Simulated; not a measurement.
# OsAu2, r2SCAN: a self-consistent calculation at fixed positions

Program: an electronic-structure code (development build), plane waves with its own PAW datasets. The cell is a known structure type with other elements put in, at an estimated volume. It was generated, and needn't be a real material.

## Input

Lengths are in Å, energies in eV and positions fractional. Keys for the starting density, mixing and convergence are left out.

```yaml
crystal:
  lattice:
    - [0.0, 3.44597, 0.0]
    - [3.44597, 0.0, 0.0]
    - [1.722985, 1.722985, -4.220127]
  atoms:
    - { symbol: Os, position: [0.0, 0.0, 0.0] }
    - { symbol: Au, position: [0.325, 0.325, 0.35] }
    - { symbol: Au, position: [0.675, 0.675, 0.65] }
kpoints:
  mp_grid: { grid: [6, 6, 4], shift: [0.5, 0.5, 0.0] }
magnetization:
  spin_polarized: false
scf:
  occupations: { method: gaussian, width: 0.064 }
  lower_state_search: "off"
hamiltonian:
  pseudopotentials: { kind: paw }
  xc: r2scan
basis:
  ecutwfc: 500
```

## Result

- Free energy: -37721.7975 eV per cell, -12573.9325 eV per atom (its zero depends on the PAW datasets)
- Energy extrapolated to zero smearing: -37721.7916 eV per cell
- Valence electrons: 54
- k-points at the start of the run: 45
- Spin: not polarised

Electrons near each atom are the smooth valence density's integral over a sphere (radii in Å: Os 1.40, Au 1.40). The spheres may overlap, only waves up to 11 Å⁻¹ are summed, and the values aren't ionic charges.

| Atom | Electrons |
|---|---|
| Os 1 | 14.59 |
| Au 2 | 18.02 |
| Au 3 | 18.02 |

Long-wave Fourier components of the smooth valence density, as its integral over the cell times exp(-iG·r), in electrons:

| h k l | d, Å | Re | Im |
|---|---|---|---|
| 0 0 1 | 4.220 | -5.44 | 0.00 |
| 0 1 0 | 3.190 | -1.56 | 0.00 |
| 0 1 1 | 3.190 | -1.55 | 0.00 |
| 1 0 0 | 3.190 | -1.56 | 0.00 |
| 1 0 1 | 3.190 | -1.55 | 0.00 |
| 1 1 1 | 2.437 | 25.8 | 0.00 |
| 1 -1 0 | 2.437 | 25.8 | 0.00 |
| 0 1 2 | 2.179 | 21.9 | 0.00 |
| 0 1 -1 | 2.179 | 21.9 | 0.00 |
| 1 0 2 | 2.179 | 21.9 | 0.00 |
| 1 0 -1 | 2.179 | 21.9 | 0.00 |
| 1 1 0 | 2.110 | -3.44 | 0.00 |
| 1 1 2 | 2.110 | -3.43 | 0.00 |
| 1 -1 1 | 2.110 | -3.43 | 0.00 |

This state isn't known to be the ground state.
